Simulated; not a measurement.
# H6Rb2Cd2, PBE with spin-orbit coupling: a self-consistent calculation at fixed positions

Program: an electronic-structure code (development build), plane waves with its own PAW datasets. The cell is a known structure type with other elements put in, at an estimated volume. It was generated, and needn't be a real material.

## Input

Lengths are in Å, energies in eV and positions fractional. Keys for the starting density, mixing and convergence are left out.

```yaml
crystal:
  lattice:
    - [5.392177, 0.0, 0.0]
    - [0.0, 6.279783, 0.0]
    - [-2.560578, 0.0, 7.894717]
  atoms:
    - { symbol: H, position: [0.907, 0.25, 0.6392] }
    - { symbol: H, position: [0.093, 0.75, 0.3608] }
    - { symbol: Rb, position: [0.1822, 0.75, 0.769] }
    - { symbol: Rb, position: [0.8178, 0.25, 0.231] }
    - { symbol: H, position: [0.6969, 0.4513, 0.8276] }
    - { symbol: H, position: [0.3031, 0.9513, 0.1724] }
    - { symbol: H, position: [0.3031, 0.5487, 0.1724] }
    - { symbol: H, position: [0.6969, 0.0487, 0.8276] }
    - { symbol: Cd, position: [0.761, 0.25, 0.7614] }
    - { symbol: Cd, position: [0.239, 0.75, 0.2386] }
kpoints:
  mp_grid: { grid: [4, 3, 3], shift: [0.5, 0.0, 0.5] }
magnetization:
  noncollinear: true
  spin_orbit: true
scf:
  occupations: { method: fermi_dirac }
hamiltonian:
  pseudopotentials: { kind: paw_fr }
  xc: pbe
total_charge: 1
basis:
  ecutwfc: 420
```

## Result

- Free energy: -23141.6339 eV per cell, -2314.1634 eV per atom (its zero depends on the PAW datasets)
- Energy extrapolated to zero smearing: -23141.5183 eV per cell
- Valence electrons: 63
- k-points at the start of the run: 12
- Spin: spinor wavefunctions, with every site's spin moment under 0.01 μB

Electrons near each atom are the smooth valence density's integral over a sphere (radii in Å: H 0.66, Rb 1.40, Cd 1.40). The spheres may overlap, only waves up to 11 Å⁻¹ are summed, and the values aren't ionic charges.

| Atom | Electrons |
|---|---|
| H 1 | 0.77 |
| H 2 | 0.77 |
| Rb 3 | 7.41 |
| Rb 4 | 7.41 |
| H 5 | 0.77 |
| H 6 | 0.77 |
| H 7 | 0.77 |
| H 8 | 0.77 |
| Cd 9 | 19.51 |
| Cd 10 | 19.51 |

Long-wave Fourier components of the smooth valence density, as its integral over the cell times exp(-iG·r), in electrons:

| h k l | d, Å | Re | Im |
|---|---|---|---|
| 0 0 1 | 7.895 | 5.12 | 0.00 |
| 1 0 0 | 5.129 | 8.13 | 0.00 |
| 1 0 -1 | 5.076 | 25.3 | 0.00 |
| 0 1 1 | 4.915 | 23.4 | 0.00 |
| 0 1 -1 | 4.915 | -23.4 | 0.00 |
| 1 1 0 | 3.973 | 43.2 | 0.00 |
| 1 -1 0 | 3.973 | -43.2 | 0.00 |
| 1 1 -1 | 3.947 | 4.81 | 0.00 |
| 1 -1 -1 | 3.947 | -4.81 | 0.00 |
| 0 0 2 | 3.947 | -43.8 | 0.00 |
| 1 0 1 | 3.799 | -25.4 | 0.00 |
| 1 0 -2 | 3.734 | -2.14 | 0.00 |
| 0 1 2 | 3.342 | 1.08 | 0.00 |
| 0 1 -2 | 3.342 | -1.08 | 0.00 |

This state isn't known to be the ground state.
